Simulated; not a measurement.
# Sr4N2Br2, a composed functional: a self-consistent calculation at fixed positions

Program: an electronic-structure code (development build), plane waves with its own PAW datasets. The cell is a known structure type with other elements put in, at an estimated volume, with no exact symmetry. It was generated, and needn't be a real material. It carries a charge of -2 e.

## Input

Lengths are in Å, energies in eV and positions fractional. Keys for the starting density, mixing and convergence are left out.

```yaml
crystal:
  lattice:
    - [5.98209079, 3.40542666, -0.05451089]
    - [-1.99979947, 3.41541955, 0.0284779]
    - [-0.073927, -2.25875271, 7.24313488]
  atoms:
    - { symbol: Sr, position: [0.127275, 0.345875, 0.68289] }
    - { symbol: Sr, position: [0.609953, 0.861135, 0.697496] }
    - { symbol: Sr, position: [0.401078, 0.171278, 0.30145] }
    - { symbol: Sr, position: [0.906125, 0.657622, 0.286374] }
    - { symbol: "N", position: [0.240261, 0.759255, 0.510006] }
    - { symbol: "N", position: [0.750151, 0.276042, 0.518667] }
    - { symbol: Br, position: [0.996751, 0.034128, 0.997337] }
    - { symbol: Br, position: [0.498527, 0.527977, 0.0178] }
kpoints:
  mp_grid: { grid: [3, 5, 3], shift: [0.0, 0.5, 0.0] }
magnetization:
  spin_polarized: false
scf:
  occupations: { method: fermi_dirac }
  lower_state_search: "off"
hamiltonian:
  pseudopotentials: { kind: paw }
  xc: { exchange: rpw86, correlation: lyp }
total_charge: -2
basis:
  ecutwfc: 420
```

## Result

- Free energy: -20727.6309 eV per cell, -2590.9539 eV per atom (its zero depends on the PAW datasets)
- Energy extrapolated to zero smearing: -20727.5679 eV per cell
- Valence electrons: 66
- k-points at the start of the run: 23
- Spin: not polarised

Electrons near each atom are the smooth valence density's integral over a sphere (radii in Å: Sr 1.40, N 1.02, Br 1.40). The spheres may overlap, only waves up to 11 Å⁻¹ are summed, and the values aren't ionic charges.

| Atom | Electrons |
|---|---|
| Sr 1 | 8.25 |
| Sr 2 | 8.23 |
| Sr 3 | 8.25 |
| Sr 4 | 8.24 |
| N 5 | 4.74 |
| N 6 | 4.68 |
| Br 7 | 6.27 |
| Br 8 | 6.27 |

Long-wave Fourier components of the smooth valence density, as the integral over the cell of the density times exp(-iG·r), in electrons:

| h k l | d, Å | Re | Im |
|---|---|---|---|
| 0 0 1 | 7.247 | -8.77 | -0.26 |
| 1 0 0 | 6.781 | -0.15 | -0.79 |
| 1 0 -1 | 5.439 | -0.05 | 1.46 |
| 1 0 1 | 4.575 | 0.01 | 0.79 |
| 0 1 0 | 3.832 | -0.45 | -0.75 |
| 0 1 -1 | 3.804 | 0.07 | -0.64 |
| 0 0 2 | 3.623 | -2.21 | -4.03 |
| 1 0 -2 | 3.451 | 0.38 | -0.35 |
| 1 -1 0 | 3.417 | 0.78 | 0.33 |
| 2 0 0 | 3.391 | 3.68 | -0.83 |
| 1 1 -1 | 3.369 | -0.51 | -1.08 |
| 2 0 -1 | 3.296 | -5.71 | 5.54 |
| 1 -1 1 | 3.268 | -5.61 | 0.74 |
| 1 1 0 | 3.260 | -5.19 | 0.62 |

This state isn't known to be the ground state.
